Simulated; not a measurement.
# Br4BiCsPd3, PBE: a self-consistent calculation at fixed positions

Program: an electronic-structure code (development build), plane waves with its own PAW datasets. The cell is a crystal's, with a point defect. It was generated, and needn't be a real material.

## Input

Lengths are in Å, energies in eV and positions fractional. Keys for the starting density, mixing and convergence are left out.

```yaml
crystal:
  lattice:
    - [3.29443, 0.208958, 5.538983]
    - [3.172349, -7.272423, -0.203077]
    - [3.218924, -0.133471, -5.492813]
  atoms:
    - { symbol: Br, position: [0.548776, 0.222581, 0.23882] }
    - { symbol: Br, position: [0.240815, 0.206221, 0.565743] }
    - { symbol: Br, position: [0.447078, 0.785968, 0.775783] }
    - { symbol: Br, position: [0.780627, 0.781755, 0.45245] }
    - { symbol: Bi, position: [0.181946, 0.658901, 0.17381] }
    - { symbol: Cs, position: [0.839561, 0.337073, 0.841545] }
    - { symbol: Pd, position: [0.489439, 0.016056, 0.48823] }
    - { symbol: Pd, position: [0.984717, 0.004291, 0.482658] }
    - { symbol: Pd, position: [0.499407, 0.991106, 0.984012] }
kpoints:
  mp_grid: { grid: [4, 3, 4], shift: [0.0, 0.0, 0.0] }
magnetization:
  spin_polarized: false
scf:
  occupations: { method: fermi_dirac }
  lower_state_search: "off"
hamiltonian:
  pseudopotentials: { kind: paw }
  xc: pbe
basis:
  ecutwfc: 420
```

## Result

- Free energy: -50118.0351 eV per cell, -5568.6706 eV per atom (its zero depends on the PAW datasets)
- Energy extrapolated to zero smearing: -50117.9107 eV per cell
- Valence electrons: 106
- k-points at the start of the run: 26
- Spin: not polarised

Electrons near each atom are the smooth valence density's integral over a sphere (radii in Å: Br 1.40, Bi 1.40, Cs 1.40, Pd 1.40). The spheres may overlap, only waves up to 11 Å⁻¹ are summed, and the values aren't ionic charges.

| Atom | Electrons |
|---|---|
| Br 1 | 6.39 |
| Br 2 | 6.44 |
| Br 3 | 6.33 |
| Br 4 | 6.25 |
| Bi 5 | 12.66 |
| Cs 6 | 6.69 |
| Pd 7 | 17.68 |
| Pd 8 | 17.42 |
| Pd 9 | 17.50 |

Long-wave Fourier components of the smooth valence density, as its integral over the cell times exp(-iG·r), in electrons:

| h k l | d, Å | Re | Im |
|---|---|---|---|
| 0 1 0 | 7.298 | 43.9 | 3.85 |
| 1 0 -1 | 5.508 | -6.75 | 0.83 |
| 1 0 0 | 5.351 | -16.0 | -5.53 |
| 0 1 1 | 5.228 | -15.7 | 7.11 |
| 0 0 1 | 5.187 | -15.1 | -6.26 |
| 1 1 0 | 5.171 | -14.7 | 5.55 |
| 1 -1 -1 | 4.533 | -25.4 | 0.08 |
| 1 1 -1 | 4.271 | -24.2 | 4.40 |
| 1 -1 0 | 3.780 | -23.4 | 0.60 |
| 0 2 1 | 3.687 | -23.3 | 4.23 |
| 0 2 0 | 3.649 | 20.0 | -7.00 |
| 0 1 -1 | 3.644 | -23.0 | 2.24 |
| 1 2 0 | 3.594 | -23.0 | 0.79 |
| 1 1 1 | 3.256 | 12.6 | -5.83 |

This state isn't known to be the ground state.
